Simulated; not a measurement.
# Lu2Ni4, r2SCAN: a self-consistent calculation at fixed positions

Program: an electronic-structure code (development build), plane waves with its own PAW datasets. The cell is a known structure type with other elements put in, at an estimated volume. It was generated, and needn't be a real material.

## Input

Lengths are in Å, energies in eV and positions fractional. Keys for the starting density, mixing and convergence are left out.

```yaml
crystal:
  lattice:
    - [0.0, 3.463553, 3.463553]
    - [3.463553, 0.0, 3.463553]
    - [3.463553, 3.463553, 0.0]
  atoms:
    - { symbol: Lu, position: [0.0, 0.0, 0.0] }
    - { symbol: Lu, position: [0.25, 0.25, 0.25] }
    - { symbol: Ni, position: [0.625, 0.625, 0.625] }
    - { symbol: Ni, position: [0.125, 0.625, 0.625] }
    - { symbol: Ni, position: [0.625, 0.625, 0.125] }
    - { symbol: Ni, position: [0.625, 0.125, 0.625] }
kpoints:
  mp_grid: { grid: [5, 5, 5], shift: [0.0, 0.0, 0.0] }
magnetization:
  spin_polarized: false
scf:
  occupations: { method: fermi_dirac }
  lower_state_search: "off"
hamiltonian:
  pseudopotentials: { kind: paw }
  xc: r2scan
basis:
  ecutwfc: 500
```

## Result

- Free energy: -52871.4142 eV per cell, -8811.9024 eV per atom (its zero depends on the PAW datasets)
- Energy extrapolated to zero smearing: -52871.3512 eV per cell
- Valence electrons: 122
- k-points at the start of the run: 10
- Spin: not polarised

Electrons near each atom are the smooth valence density's integral over a sphere (radii in Å: Lu 1.40, Ni 1.38). The spheres may overlap, only waves up to 11 Å⁻¹ are summed, and the values aren't ionic charges.

| Atom | Electrons |
|---|---|
| Lu 1 | 23.03 |
| Lu 2 | 23.03 |
| Ni 3 | 18.08 |
| Ni 4 | 18.08 |
| Ni 5 | 18.08 |
| Ni 6 | 18.08 |

Long-wave Fourier components of the smooth valence density, as its integral over the cell times exp(-iG·r), in electrons:

| h k l | d, Å | Re | Im |
|---|---|---|---|
| 0 0 1 | 3.999 | -1.82 | 1.82 |
| 0 1 0 | 3.999 | -1.82 | 1.82 |
| 1 0 0 | 3.999 | -1.82 | 1.82 |
| 1 1 1 | 3.999 | -1.82 | -1.82 |
| 0 1 -1 | 2.449 | 30.0 | 0.00 |
| 1 0 -1 | 2.449 | 30.0 | 0.00 |
| 1 1 2 | 2.449 | 30.0 | 0.00 |
| 1 -1 0 | 2.449 | 30.0 | 0.00 |
| 1 2 1 | 2.449 | 30.0 | 0.00 |
| 2 1 1 | 2.449 | 30.0 | 0.00 |
| 0 1 2 | 2.089 | 28.5 | 28.5 |
| 0 2 1 | 2.089 | 28.5 | 28.5 |
| 1 0 2 | 2.089 | 28.5 | 28.5 |
| 1 2 2 | 2.089 | 28.5 | -28.5 |

This state isn't known to be the ground state.
